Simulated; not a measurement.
# CTi, r2SCAN: a self-consistent calculation at fixed positions

Program: an electronic-structure code (development build), plane waves with its own PAW datasets. The cell is a known structure type with other elements put in, then strained and with its atoms displaced. It was generated, and needn't be a real material.

## Input

Lengths are in Å, energies in eV and positions fractional. Keys for the starting density, mixing and convergence are left out.

```yaml
crystal:
  lattice:
    - [0.025678, 2.269534, 2.229063]
    - [2.125356, -0.022218, 2.276959]
    - [2.051572, 2.243647, 0.051565]
  atoms:
    - { symbol: C, position: [0.99964, 0.978181, 0.993414] }
    - { symbol: Ti, position: [0.225569, 0.21781, 0.276819] }
kpoints:
  mp_grid: { grid: [7, 7, 7], shift: [0.0, 0.0, 0.0] }
magnetization:
  spin_polarized: false
scf:
  occupations: { method: tetrahedron }
  lower_state_search: "off"
hamiltonian:
  pseudopotentials: { kind: paw }
  xc: r2scan
basis:
  ecutwfc: 500
```

## Result

- Free energy: -2755.6850 eV per cell, -1377.8425 eV per atom (its zero depends on the PAW datasets)
- Valence electrons: 16
- k-points at the start of the run: 172
- Spin: not polarised

Electrons near each atom are the smooth valence density's integral over a sphere (radii in Å: C 1.06, Ti 1.40). The spheres may overlap, only waves up to 11 Å⁻¹ are summed, and the values aren't ionic charges.

| Atom | Electrons |
|---|---|
| C 1 | 4.38 |
| Ti 2 | 12.26 |

Long-wave Fourier components of the smooth valence density, as its integral over the cell times exp(-iG·r), in electrons:

| h k l | d, Å | Re | Im |
|---|---|---|---|
| 0 1 0 | 2.581 | 3.45 | -6.00 |
| 1 1 1 | 2.545 | 0.92 | 6.60 |
| 1 0 0 | 2.503 | 3.04 | -6.16 |
| 0 0 1 | 2.463 | 1.01 | -5.89 |
| 1 0 1 | 2.267 | -3.94 | 0.17 |
| 1 1 0 | 2.225 | -3.56 | -1.70 |
| 0 1 1 | 2.074 | -3.71 | 0.07 |
| 2 1 1 | 1.590 | 3.81 | 1.25 |
| 0 1 -1 | 1.586 | 3.73 | 1.21 |
| 1 2 1 | 1.553 | 3.57 | 1.41 |
| 1 -1 0 | 1.547 | 3.81 | -0.22 |
| 1 1 2 | 1.514 | 3.51 | 0.20 |
| 1 0 -1 | 1.483 | 3.22 | 0.88 |
| 1 -1 1 | 1.367 | -0.24 | -2.34 |

This state isn't known to be the ground state.
